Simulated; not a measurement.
# O4CPr2, PBE +U: a self-consistent calculation at fixed positions

Program: an electronic-structure code (development build), plane waves with its own PAW datasets. The cell is a known structure type with other elements put in, at an estimated volume. It was generated, and needn't be a real material.

## Input

Lengths are in Å, energies in eV and positions fractional. Keys for the starting density, mixing and convergence are left out.

```yaml
crystal:
  lattice:
    - [0.0, 3.88915165, 0.0]
    - [3.88915165, 0.0, 0.0]
    - [1.94457582, 1.94457582, -6.00889539]
  atoms:
    - { symbol: O, position: [0.5, 0.0, 0.0], spin: 0.0 }
    - { symbol: O, position: [0.0, 0.5, 0.0], spin: 0.0 }
    - { symbol: O, position: [0.75, 0.25, 0.5], spin: 0.0 }
    - { symbol: O, position: [0.25, 0.75, 0.5], spin: 0.0 }
    - { symbol: C, position: [0.0, 0.0, 0.0], spin: 0.0 }
    - { symbol: Pr, position: [0.3531, 0.3531, 0.2938], spin: 2.0 }
    - { symbol: Pr, position: [0.6469, 0.6469, 0.7062], spin: 2.0 }
kpoints:
  mp_grid: { grid: [5, 5, 3], shift: [0.5, 0.5, 0.5] }
magnetization:
  spin_polarized: true
scf:
  occupations: { method: fermi_dirac }
hamiltonian:
  pseudopotentials: { kind: paw }
  xc: pbe
  hubbard:
    projectors: all-electron-ortho-atomic
    sites:
      - { species: Pr, l: f, u_eff: 1.98 }
      - { species: O, l: p, u_eff: 0.0 }
    v: [{ species: [Pr, O], l: [f, p], v: 0.87, r_cut: 2.767 }]
basis:
  ecutwfc: 420
```

## Result

- Free energy: -16392.2386 eV per cell, -2341.7484 eV per atom (its zero depends on the PAW datasets)
- Energy extrapolated to zero smearing: -16392.1835 eV per cell
- Valence electrons: 54
- k-points at the start of the run: 24
- Spin: collinear
- Total spin moment of the cell: about 2.7 μB

Electrons near each atom are the smooth valence density's integral over a sphere (radii in Å: O 0.95, C 1.06, Pr 1.40). The spheres may overlap, only waves up to 11 Å⁻¹ are summed, and the values aren't ionic charges. The spin moments are the program's own, from other spheres that don't overlap.

| Atom | Electrons | Spin moment, μB |
|---|---|---|
| O 1 | 5.55 | -0.14 |
| O 2 | 5.55 | -0.14 |
| O 3 | 5.74 | -0.06 |
| O 4 | 5.74 | -0.06 |
| C 5 | 3.15 | -0.33 |
| Pr 6 | 10.50 | 1.69 |
| Pr 7 | 10.50 | 1.69 |

Long-wave Fourier components of the smooth valence density, as its integral over the cell times exp(-iG·r), in electrons:

| h k l | d, Å | Re | Im |
|---|---|---|---|
| 0 0 1 | 6.009 | -2.23 | 0.00 |
| 0 1 0 | 3.700 | -6.11 | 0.00 |
| 1 0 0 | 3.700 | -6.11 | 0.00 |
| 0 1 1 | 3.700 | -6.10 | 0.00 |
| 1 0 1 | 3.700 | -6.10 | 0.00 |
| 0 0 2 | 3.004 | 10.5 | 0.00 |
| 0 1 2 | 2.790 | 11.3 | 0.00 |
| 0 1 -1 | 2.790 | 11.3 | 0.00 |
| 1 0 2 | 2.790 | 11.3 | 0.00 |
| 1 0 -1 | 2.790 | 11.3 | 0.00 |
| 1 1 1 | 2.750 | -5.14 | 0.00 |
| 1 -1 0 | 2.750 | -5.16 | 0.00 |
| 1 1 0 | 2.501 | -0.42 | 0.00 |
| 1 1 2 | 2.501 | -0.39 | 0.00 |

This state isn't known to be the ground state. An open f shell has many self-consistent states, and a run often ends in a higher one.
